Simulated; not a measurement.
# Cd4V12Te, a composed functional: a self-consistent calculation at fixed positions

Program: an electronic-structure code (development build), plane waves with its own PAW datasets. The cell is a crystal's, with a point defect. It was generated, and needn't be a real material.

## Input

Lengths are in Å, energies in eV and positions fractional. Keys for the starting density, mixing and convergence are left out.

```yaml
crystal:
  lattice:
    - [5.040516, 0.101212, -5.264885]
    - [-0.107077, 10.449001, -0.3095]
    - [5.204885, -0.208289, 5.429255]
  atoms:
    - { symbol: Cd, position: [0.978461, 0.994853, 0.997753] }
    - { symbol: Cd, position: [0.987549, 0.496372, 0.000496] }
    - { symbol: Cd, position: [0.49738, 0.005809, 0.488891] }
    - { symbol: Cd, position: [0.491803, 0.510142, 0.51464] }
    - { symbol: V, position: [0.975858, 0.998832, 0.491688] }
    - { symbol: V, position: [0.992576, 0.4986, 0.509932] }
    - { symbol: V, position: [0.510403, 0.004723, 0.997661] }
    - { symbol: V, position: [0.498609, 0.49763, 0.001933] }
    - { symbol: V, position: [0.268936, 0.25182, 0.759026] }
    - { symbol: V, position: [0.249324, 0.750834, 0.758696] }
    - { symbol: V, position: [0.75576, 0.250043, 0.248058] }
    - { symbol: V, position: [0.737004, 0.751792, 0.263971] }
    - { symbol: V, position: [0.262716, 0.251257, 0.240125] }
    - { symbol: V, position: [0.236874, 0.749829, 0.244951] }
    - { symbol: V, position: [0.75703, 0.252873, 0.734729] }
    - { symbol: V, position: [0.746739, 0.75731, 0.754939] }
    - { symbol: Te, position: [0.969192, 0.243252, 0.508914] }
kpoints:
  mp_grid: { grid: [3, 2, 3], shift: [0.5, 0.0, 0.0] }
magnetization:
  spin_polarized: false
scf:
  occupations: { method: fermi_dirac }
  lower_state_search: "off"
hamiltonian:
  pseudopotentials: { kind: paw }
  xc: { exchange: { rpbe: 0.21, rpw86: 0.79 }, correlation: lda }
basis:
  ecutwfc: 420
```

## Result

- Free energy: -75900.1740 eV per cell, -4464.7161 eV per atom (its zero depends on the PAW datasets)
- Energy extrapolated to zero smearing: -75899.0514 eV per cell
- Valence electrons: 252
- k-points at the start of the run: 10
- Spin: not polarised

Electrons near each atom are the smooth valence density's integral over a sphere (radii in Å: Cd 1.40, V 1.40, Te 1.40). The spheres may overlap, only waves up to 11 Å⁻¹ are summed, and the values aren't ionic charges.

| Atom | Electrons |
|---|---|
| Cd 1 | 18.57 |
| Cd 2 | 18.56 |
| Cd 3 | 18.56 |
| Cd 4 | 18.56 |
| V 5 | 11.67 |
| V 6 | 11.59 |
| V 7 | 11.46 |
| V 8 | 11.46 |
| V 9 | 11.55 |
| V 10 | 11.46 |
| V 11 | 11.74 |
| V 12 | 11.46 |
| V 13 | 11.51 |
| V 14 | 11.45 |
| V 15 | 11.84 |
| V 16 | 11.46 |
| Te 17 | 14.58 |

Long-wave Fourier components of the smooth valence density, as its integral over the cell times exp(-iG·r), in electrons:

| h k l | d, Å | Re | Im |
|---|---|---|---|
| 0 1 0 | 10.434 | 0.96 | -15.0 |
| 0 0 1 | 7.506 | -13.5 | 1.56 |
| 1 0 0 | 7.280 | 12.1 | 8.62 |
| 0 1 -1 | 6.258 | -1.22 | 16.3 |
| 1 1 0 | 6.044 | 3.12 | -7.61 |
| 0 1 1 | 5.940 | -0.08 | 9.38 |
| 1 -1 0 | 5.899 | -2.47 | 16.4 |
| 1 0 -1 | 5.338 | 12.4 | -3.17 |
| 0 2 0 | 5.217 | 12.1 | -0.45 |
| 1 0 1 | 5.120 | 12.2 | -2.96 |
| 1 1 -1 | 4.868 | -4.12 | 12.1 |
| 1 -1 -1 | 4.644 | 3.55 | -15.0 |
| 1 -1 1 | 4.632 | 1.81 | -12.1 |
| 1 1 1 | 4.562 | -3.02 | 15.0 |

This state isn't known to be the ground state.
